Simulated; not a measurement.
# NaMnLa2F11, r2SCAN: a self-consistent calculation at fixed positions

Program: an electronic-structure code (development build), plane waves with its own PAW datasets. The cell is a known structure type with other elements put in, then strained and with its atoms displaced. It was generated, and needn't be a real material.

## Input

Lengths are in Å, energies in eV and positions fractional. Keys for the starting density, mixing and convergence are left out.

```yaml
crystal:
  lattice:
    - [4.878323, 3.446263, 0.092472]
    - [4.925182, -3.509418, 0.050501]
    - [3.576166, -0.066917, -7.090014]
  atoms:
    - { symbol: Na, position: [0.018229, 0.98714, 0.971848] }
    - { symbol: Mn, position: [0.987186, 0.033782, 0.477064] }
    - { symbol: La, position: [0.483849, 0.489996, 0.769777] }
    - { symbol: La, position: [0.505355, 0.50286, 0.21471] }
    - { symbol: F, position: [0.482979, 0.495535, 0.491097] }
    - { symbol: F, position: [0.310004, 0.668887, 0.026214] }
    - { symbol: F, position: [0.648152, 0.339044, 0.997074] }
    - { symbol: F, position: [0.213775, 0.235902, 0.371924] }
    - { symbol: F, position: [0.729297, 0.739071, 0.666629] }
    - { symbol: F, position: [0.268093, 0.243227, 0.895345] }
    - { symbol: F, position: [0.762906, 0.738448, 0.112587] }
    - { symbol: F, position: [0.174609, 0.810091, 0.745949] }
    - { symbol: F, position: [0.168356, 0.771498, 0.330355] }
    - { symbol: F, position: [0.811843, 0.201455, 0.30297] }
    - { symbol: F, position: [0.834882, 0.234962, 0.694497] }
kpoints:
  mp_grid: { grid: [4, 4, 3], shift: [0.5, 0.5, 0.0] }
magnetization:
  spin_polarized: false
scf:
  occupations: { method: fermi_dirac, width: 0.0561 }
  lower_state_search: "off"
hamiltonian:
  pseudopotentials: { kind: paw }
  xc: r2scan
basis:
  ecutwfc: 500
```

## Result

- Free energy: -26840.0476 eV per cell, -1789.3365 eV per atom (its zero depends on the PAW datasets)
- Energy extrapolated to zero smearing: -26839.9506 eV per cell
- Valence electrons: 123
- k-points at the start of the run: 24
- Spin: not polarised

Electrons near each atom are the smooth valence density's integral over a sphere (radii in Å: Na 1.40, Mn 1.40, La 1.40, F 0.96). The spheres may overlap, only waves up to 11 Å⁻¹ are summed, and the values aren't ionic charges.

| Atom | Electrons |
|---|---|
| Na 1 | 8.42 |
| Mn 2 | 14.27 |
| La 3 | 8.68 |
| La 4 | 8.74 |
| F 5 | 6.81 |
| F 6 | 6.85 |
| F 7 | 6.86 |
| F 8 | 6.68 |
| F 9 | 6.67 |
| F 10 | 6.76 |
| F 11 | 6.72 |
| F 12 | 6.71 |
| F 13 | 6.68 |
| F 14 | 6.74 |
| F 15 | 6.70 |

Long-wave Fourier components of the smooth valence density, as its integral over the cell times exp(-iG·r), in electrons:

| h k l | d, Å | Re | Im |
|---|---|---|---|
| 0 0 1 | 7.141 | -0.95 | -0.02 |
| 0 1 0 | 5.478 | -2.47 | -2.39 |
| 1 0 0 | 5.444 | 4.93 | -1.63 |
| 0 1 1 | 5.093 | -9.66 | 5.86 |
| 1 0 1 | 5.002 | -11.8 | -3.41 |
| 1 1 1 | 4.806 | -4.14 | 2.51 |
| 1 1 0 | 4.409 | 50.3 | -1.89 |
| 1 0 -1 | 3.871 | -9.33 | -0.52 |
| 0 1 -1 | 3.854 | -6.36 | 4.63 |
| 1 1 2 | 3.668 | 5.35 | 9.00 |
| 0 0 2 | 3.571 | 5.87 | 8.77 |
| 1 -1 0 | 3.477 | 33.1 | -0.07 |
| 0 1 2 | 3.471 | 30.2 | 4.64 |
| 1 0 2 | 3.422 | 31.3 | 4.87 |

This state isn't known to be the ground state.
